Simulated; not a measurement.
# S4OP, HSE06: a self-consistent calculation at fixed positions

Program: an electronic-structure code (development build), plane waves with its own PAW datasets. The cell is a known structure type with other elements put in, at an estimated volume. It was generated, and needn't be a real material.

## Input

Lengths are in Å, energies in eV and positions fractional. Keys for the starting density, mixing and convergence are left out.

```yaml
crystal:
  lattice:
    - [0.0, 5.343197, 0.0]
    - [5.69941, 0.0, 0.0]
    - [2.849705, 2.671598, -4.600238]
  atoms:
    - { symbol: S, position: [0.405, 0.315, 0.77] }
    - { symbol: S, position: [0.825, 0.915, 0.77] }
    - { symbol: S, position: [0.595, 0.085, 0.23] }
    - { symbol: S, position: [0.175, 0.685, 0.23] }
    - { symbol: O, position: [0.5, 0.0, 0.0] }
    - { symbol: P, position: [0.0, 0.0, 0.0] }
kpoints:
  mp_grid: { grid: [2, 2, 2], shift: [0, 0, 0] }
magnetization:
  spin_polarized: false
scf:
  occupations: { method: cold, width: 0.1622 }
hamiltonian:
  pseudopotentials: { kind: paw }
  xc: hse06
basis:
  ecutwfc: 420
```

## Result

The hybrid ran on the mesh above. Its free energy and density were then corrected to a 4×4×4 mesh, by adding the change that a PBE run showed between the two meshes.

- Free energy: -4926.4092 eV per cell, -821.0682 eV per atom (its zero depends on the PAW datasets)
- Valence electrons: 35
- k-points at the start of the run: 5
- Spin: not polarised

Electrons near each atom are the smooth valence density's integral over a sphere (radii in Å: S 1.32, O 0.95, P 1.39). The spheres may overlap, only waves up to 11 Å⁻¹ are summed, and the values aren't ionic charges.

| Atom | Electrons |
|---|---|
| S 1 | 5.28 |
| S 2 | 5.28 |
| S 3 | 5.28 |
| S 4 | 5.28 |
| O 5 | 5.63 |
| P 6 | 4.87 |

Long-wave Fourier components of the smooth valence density, as its integral over the cell times exp(-iG·r), in electrons:

| h k l | d, Å | Re | Im |
|---|---|---|---|
| 0 1 0 | 4.845 | 12.2 | 0.00 |
| 0 1 1 | 4.845 | 12.2 | 0.00 |
| 1 0 0 | 4.620 | -5.11 | 0.00 |
| 1 0 1 | 4.620 | -5.11 | 0.00 |
| 0 0 1 | 4.600 | 10.2 | 0.00 |
| 1 1 1 | 3.898 | -3.35 | 0.00 |
| 1 -1 0 | 3.898 | -3.35 | 0.00 |
| 1 1 0 | 2.974 | -2.59 | 9.11 |
| 1 1 2 | 2.974 | -2.59 | -9.11 |
| 1 -1 1 | 2.974 | -2.59 | 9.11 |
| 1 -1 -1 | 2.974 | -2.59 | -9.11 |
| 0 2 1 | 2.850 | -1.73 | 0.00 |
| 0 1 2 | 2.701 | 3.42 | 0.00 |
| 0 1 -1 | 2.701 | 3.42 | 0.00 |

This state isn't known to be the ground state.
